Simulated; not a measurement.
# PCuFe, PBE: a self-consistent calculation at fixed positions

Program: an electronic-structure code (development build), plane waves with its own PAW datasets. The cell is a known structure type with other elements put in, then strained and with its atoms displaced. It was generated, and needn't be a real material.

## Input

Lengths are in Å, energies in eV and positions fractional. Keys for the starting density, mixing and convergence are left out.

```yaml
crystal:
  lattice:
    - [1.762293, 2.97931, 0.038736]
    - [-1.742363, 2.967804, -0.035166]
    - [0.119831, 0.003342, 5.74692]
  atoms:
    - { symbol: P, position: [0.299643, 0.378918, 0.225636] }
    - { symbol: Cu, position: [0.276147, 0.356061, 0.584109] }
    - { symbol: Fe, position: [0.02851, 0.083105, 0.019439] }
kpoints:
  mp_grid: { grid: [6, 6, 3], shift: [0.0, 0.5, 0.5] }
magnetization:
  spin_polarized: false
scf:
  occupations: { method: fermi_dirac, width: 0.0545 }
  lower_state_search: "off"
hamiltonian:
  pseudopotentials: { kind: paw }
  xc: pbe
basis:
  ecutwfc: 420
```

## Result

- Free energy: -11858.9698 eV per cell, -3952.9899 eV per atom (its zero depends on the PAW datasets)
- Energy extrapolated to zero smearing: -11858.9478 eV per cell
- Valence electrons: 40
- k-points at the start of the run: 54
- Spin: not polarised

Electrons near each atom are the smooth valence density's integral over a sphere (radii in Å: P 1.39, Cu 1.40, Fe 1.40). The spheres may overlap, only waves up to 11 Å⁻¹ are summed, and the values aren't ionic charges.

| Atom | Electrons |
|---|---|
| P 1 | 4.91 |
| Cu 2 | 18.33 |
| Fe 3 | 15.58 |

Long-wave Fourier components of the smooth valence density, as its integral over the cell times exp(-iG·r), in electrons:

| h k l | d, Å | Re | Im |
|---|---|---|---|
| 0 0 1 | 5.743 | -0.22 | 3.26 |
| 1 0 0 | 3.027 | 8.36 | -18.2 |
| 0 1 0 | 3.009 | -0.37 | -18.4 |
| 1 1 0 | 2.974 | -1.88 | 4.83 |
| 0 0 2 | 2.872 | 16.4 | -15.7 |
| 1 0 1 | 2.719 | 17.7 | 7.60 |
| 0 1 -1 | 2.705 | 12.6 | 8.46 |
| 1 1 1 | 2.642 | 11.0 | -20.4 |
| 1 1 -1 | 2.639 | 20.6 | -10.2 |
| 1 0 -1 | 2.638 | 6.81 | 11.7 |
| 0 1 1 | 2.627 | 20.0 | -0.64 |
| 1 0 2 | 2.122 | -3.11 | -7.44 |
| 0 1 -2 | 2.115 | 13.4 | -13.2 |
| 1 1 2 | 2.067 | 8.83 | 3.89 |

This state isn't known to be the ground state.
